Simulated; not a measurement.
# TiS2Li, PBE: a self-consistent calculation at fixed positions

Program: an electronic-structure code (development build), plane waves with its own PAW datasets. The cell is strained, with displaced atoms. It was generated, and needn't be a real material.

## Input

Lengths are in Å, energies in eV and positions fractional. Keys for the starting density, mixing and convergence are left out.

```yaml
crystal:
  lattice:
    - [1.728194, 2.994195, 0.022135]
    - [-1.618862, 2.931072, 0.066321]
    - [-0.079045, 0.091361, 6.16913]
  atoms:
    - { symbol: Ti, position: [0.962541, 0.942885, 0.983881] }
    - { symbol: S, position: [0.257116, 0.414196, 0.244738] }
    - { symbol: S, position: [0.634939, 0.711896, 0.732391] }
    - { symbol: Li, position: [0.000853, 0.963626, 0.50472] }
kpoints:
  mp_grid: { grid: [6, 6, 3], shift: [0.0, 0.0, 0.5] }
magnetization:
  spin_polarized: false
scf:
  occupations: { method: fermi_dirac }
  lower_state_search: "off"
hamiltonian:
  pseudopotentials: { kind: paw }
  xc: pbe
basis:
  ecutwfc: 420
```

## Result

- Free energy: -4513.3829 eV per cell, -1128.3457 eV per atom (its zero depends on the PAW datasets)
- Energy extrapolated to zero smearing: -4513.3382 eV per cell
- Valence electrons: 27
- k-points at the start of the run: 56
- Spin: not polarised

Electrons near each atom are the smooth valence density's integral over a sphere (radii in Å: Ti 1.40, S 1.32, Li 1.40). The spheres may overlap, only waves up to 11 Å⁻¹ are summed, and the values aren't ionic charges.

| Atom | Electrons |
|---|---|
| Ti 1 | 11.14 |
| S 2 | 5.50 |
| S 3 | 5.50 |
| Li 4 | 3.16 |

Long-wave Fourier components of the smooth valence density, as its integral over the cell times exp(-iG·r), in electrons:

| h k l | d, Å | Re | Im |
|---|---|---|---|
| 0 0 1 | 6.165 | 7.39 | 1.10 |
| 0 0 2 | 3.083 | 3.59 | 0.56 |
| 1 0 0 | 2.960 | 7.05 | 1.02 |
| 1 1 0 | 2.960 | 5.05 | 4.65 |
| 0 1 0 | 2.866 | 5.65 | 4.09 |
| 1 1 1 | 2.701 | 7.17 | 4.01 |
| 1 0 -1 | 2.678 | 8.67 | 1.90 |
| 1 0 1 | 2.660 | 0.94 | 0.69 |
| 1 1 -1 | 2.637 | 0.66 | 3.16 |
| 0 1 1 | 2.637 | 1.10 | 3.66 |
| 0 1 -1 | 2.562 | 7.25 | -0.26 |
| 1 1 2 | 2.168 | 6.33 | 4.10 |
| 1 0 -2 | 2.144 | 7.45 | 0.39 |
| 0 1 2 | 2.140 | 7.33 | 2.73 |

This state isn't known to be the ground state.
